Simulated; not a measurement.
# Ru3TmGa2, PBE: a self-consistent calculation at fixed positions

Program: an electronic-structure code (development build), plane waves with its own PAW datasets. The cell is a known structure type with other elements put in, then strained and with its atoms displaced. It was generated, and needn't be a real material.

## Input

Lengths are in Å, energies in eV and positions fractional. Keys for the starting density, mixing and convergence are left out.

```yaml
crystal:
  lattice:
    - [2.931056, 5.438229, -0.032683]
    - [-2.897691, 5.418966, 0.009222]
    - [-0.023113, -0.007471, 3.418541]
  atoms:
    - { symbol: Ru, position: [0.504594, 0.518599, 0.527844] }
    - { symbol: Ru, position: [0.526408, 0.994743, 0.511858] }
    - { symbol: Ru, position: [0.992994, 0.487614, 0.484247] }
    - { symbol: Tm, position: [0.998915, 0.99479, 0.974035] }
    - { symbol: Ga, position: [0.317124, 0.349681, 0.995917] }
    - { symbol: Ga, position: [0.685305, 0.631742, 0.061229] }
kpoints:
  mp_grid: { grid: [4, 4, 5], shift: [0.5, 0.5, 0.5] }
magnetization:
  spin_polarized: false
scf:
  occupations: { method: fermi_dirac }
  lower_state_search: "off"
hamiltonian:
  pseudopotentials: { kind: paw }
  xc: pbe
basis:
  ecutwfc: 420
```

## Result

- Free energy: -38112.6201 eV per cell, -6352.1034 eV per atom (its zero depends on the PAW datasets)
- Energy extrapolated to zero smearing: -38112.3232 eV per cell
- Valence electrons: 97
- k-points at the start of the run: 40
- Spin: not polarised

Electrons near each atom are the smooth valence density's integral over a sphere (radii in Å: Ru 1.40, Tm 1.40, Ga 1.40). The spheres may overlap, only waves up to 11 Å⁻¹ are summed, and the values aren't ionic charges.

| Atom | Electrons |
|---|---|
| Ru 1 | 15.20 |
| Ru 2 | 15.11 |
| Ru 3 | 15.40 |
| Tm 4 | 20.71 |
| Ga 5 | 12.61 |
| Ga 6 | 13.11 |

Long-wave Fourier components of the smooth valence density, as its integral over the cell times exp(-iG·r), in electrons:

| h k l | d, Å | Re | Im |
|---|---|---|---|
| 1 1 0 | 5.428 | -3.95 | -1.57 |
| 1 0 0 | 5.149 | -2.58 | 3.39 |
| 0 1 0 | 5.122 | -7.79 | 0.78 |
| 0 0 1 | 3.418 | 3.27 | 0.92 |
| 2 1 0 | 3.083 | 24.2 | -1.24 |
| 1 2 0 | 3.066 | 24.0 | 8.63 |
| 1 -1 0 | 2.914 | 23.3 | 1.41 |
| 1 1 -1 | 2.898 | 20.1 | -3.61 |
| 1 1 1 | 2.887 | 13.4 | 7.67 |
| 1 0 -1 | 2.867 | 14.1 | -3.14 |
| 0 1 1 | 2.857 | 15.7 | 3.34 |
| 0 1 -1 | 2.830 | 11.0 | -5.89 |
| 1 0 1 | 2.829 | 20.2 | -2.11 |
| 2 2 0 | 2.714 | 30.0 | -2.59 |

This state isn't known to be the ground state.
